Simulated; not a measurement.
# Cs2Gd2Mn2Se6, r2SCAN: a self-consistent calculation at fixed positions

Program: an electronic-structure code (development build), plane waves with its own PAW datasets. The cell is disordered. It was generated, and needn't be a real material.

## Input

Lengths are in Å, energies in eV and positions fractional. Keys for the starting density, mixing and convergence are left out.

```yaml
crystal:
  lattice:
    - [6.125438, -0.78841, -0.253071]
    - [-0.23627, 8.464655, 0.13656]
    - [2.3503, -0.24377, 7.554004]
  atoms:
    - { symbol: Cs, position: [0.07975, 0.885415, 0.112593] }
    - { symbol: Cs, position: [0.083934, 0.358776, 0.79154] }
    - { symbol: Gd, position: [0.502615, 0.596539, 0.159203] }
    - { symbol: Gd, position: [0.788388, 0.582693, 0.505304] }
    - { symbol: Mn, position: [0.35366, 0.762846, 0.684651] }
    - { symbol: Mn, position: [0.490419, 0.238426, 0.991724] }
    - { symbol: Se, position: [0.748341, 0.825207, 0.817846] }
    - { symbol: Se, position: [0.118386, 0.31976, 0.34949] }
    - { symbol: Se, position: [0.549525, 0.935162, 0.369768] }
    - { symbol: Se, position: [0.578865, 0.213413, 0.544006] }
    - { symbol: Se, position: [0.90919, 0.035723, 0.528584] }
    - { symbol: Se, position: [0.783175, 0.205108, 0.201179] }
kpoints:
  mp_grid: { grid: [3, 2, 3], shift: [0.0, 0.0, 0.5] }
magnetization:
  spin_polarized: false
scf:
  occupations: { method: fermi_dirac }
  lower_state_search: standard
hamiltonian:
  pseudopotentials: { kind: paw }
  xc: r2scan
basis:
  ecutwfc: 500
```

## Result

- Free energy: -70718.0649 eV per cell, -5893.1721 eV per atom (its zero depends on the PAW datasets)
- Energy extrapolated to zero smearing: -70717.8084 eV per cell
- Valence electrons: 180
- k-points at the start of the run: 10
- Spin: not polarised

Electrons near each atom are the smooth valence density's integral over a sphere (radii in Å: Cs 1.40, Gd 1.40, Mn 1.40, Se 1.40). The spheres may overlap, only waves up to 11 Å⁻¹ are summed, and the values aren't ionic charges.

| Atom | Electrons |
|---|---|
| Cs 1 | 6.69 |
| Cs 2 | 6.69 |
| Gd 3 | 15.75 |
| Gd 4 | 15.75 |
| Mn 5 | 13.85 |
| Mn 6 | 13.83 |
| Se 7 | 14.89 |
| Se 8 | 14.90 |
| Se 9 | 14.91 |
| Se 10 | 14.88 |
| Se 11 | 14.80 |
| Se 12 | 14.93 |

Long-wave Fourier components of the smooth valence density, as its integral over the cell times exp(-iG·r), in electrons:

| h k l | d, Å | Re | Im |
|---|---|---|---|
| 0 1 0 | 8.364 | 12.2 | -10.3 |
| 0 0 1 | 7.643 | -29.0 | -14.0 |
| 1 0 0 | 5.898 | -22.8 | 34.6 |
| 0 1 1 | 5.692 | -32.4 | 6.41 |
| 0 1 -1 | 5.594 | 14.9 | -3.13 |
| 1 0 1 | 5.393 | -8.84 | -11.4 |
| 1 -1 0 | 5.216 | 0.54 | 23.5 |
| 1 -1 1 | 4.825 | 24.1 | -5.04 |
| 1 1 0 | 4.503 | 1.26 | 3.26 |
| 1 1 1 | 4.287 | 1.45 | 1.96 |
| 0 2 0 | 4.182 | -31.1 | -1.76 |
| 1 0 -1 | 4.176 | -13.6 | -15.2 |
| 1 -1 -1 | 3.928 | 0.87 | -13.0 |
| 0 0 2 | 3.822 | 6.92 | -6.28 |

This state isn't known to be the ground state.
